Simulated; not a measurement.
# Pt2Sn2Ca2, a composed functional: a self-consistent calculation at fixed positions

Program: an electronic-structure code (development build), plane waves with its own PAW datasets. The cell is a known structure type with other elements put in, at an estimated volume. It was generated, and needn't be a real material.

## Input

Lengths are in Å, energies in eV and positions fractional. Keys for the starting density, mixing and convergence are left out.

```yaml
crystal:
  lattice:
    - [-2.216393, 3.494243, 3.826793]
    - [4.432786, 0.0, 0.0]
    - [2.216393, 3.494243, -3.826793]
  atoms:
    - { symbol: Pt, position: [0.89909, 0.68259, 0.53391] }
    - { symbol: Pt, position: [0.46609, 0.68259, 0.10091] }
    - { symbol: Sn, position: [0.3206, 0.013, 0.2946] }
    - { symbol: Sn, position: [0.7054, 0.013, 0.6794] }
    - { symbol: Ca, position: [0.3058, 0.3058, 0.6942] }
    - { symbol: Ca, position: [0.8876, 0.3876, 0.1124] }
kpoints:
  mp_grid: { grid: [2, 3, 2], shift: [0, 0, 0] }
magnetization:
  spin_polarized: false
scf:
  occupations: { method: cold, width: 0.0798 }
hamiltonian:
  pseudopotentials: { kind: paw }
  xc:
    exchange: hjs_pbesol
    correlation: pbesol
    exx: { coeff: 0.291, omega: 0.168 }
basis:
  ecutwfc: 420
```

## Result

The hybrid ran on the mesh above. Its free energy and density were then corrected to a 4×5×4 mesh, by adding the change that a PBEsol run showed between the two meshes.

- Free energy: -40422.4237 eV per cell, -6737.0706 eV per atom (its zero depends on the PAW datasets)
- Valence electrons: 84
- k-points at the start of the run: 6
- Spin: not polarised

Electrons near each atom are the smooth valence density's integral over a sphere (radii in Å: Pt 1.40, Sn 1.40, Ca 1.40). The spheres may overlap, only waves up to 11 Å⁻¹ are summed, and the values aren't ionic charges.

| Atom | Electrons |
|---|---|
| Pt 1 | 17.23 |
| Pt 2 | 17.23 |
| Sn 3 | 12.69 |
| Sn 4 | 12.69 |
| Ca 5 | 8.60 |
| Ca 6 | 8.55 |

Long-wave Fourier components of the smooth valence density, as its integral over the cell times exp(-iG·r), in electrons:

| h k l | d, Å | Re | Im |
|---|---|---|---|
| 0 0 1 | 5.161 | -7.34 | -4.10 |
| 1 0 0 | 5.161 | -7.34 | 4.10 |
| 0 1 0 | 3.836 | 1.26 | 11.8 |
| 1 -1 -1 | 3.836 | 1.26 | 11.8 |
| 1 0 -1 | 3.827 | -2.24 | -11.9 |
| 0 1 1 | 3.743 | -1.48 | -0.01 |
| 1 -1 0 | 3.743 | -1.48 | 0.01 |
| 1 0 1 | 3.494 | -23.9 | 0.00 |
| 0 1 -1 | 2.676 | -12.5 | -3.89 |
| 1 1 0 | 2.676 | -12.5 | -3.89 |
| 1 -1 -2 | 2.676 | -12.4 | -3.88 |
| 2 -1 -1 | 2.676 | -12.4 | -3.88 |
| 0 1 2 | 2.583 | -8.98 | 22.3 |
| 1 1 1 | 2.583 | -8.97 | -22.3 |

This state isn't known to be the ground state.
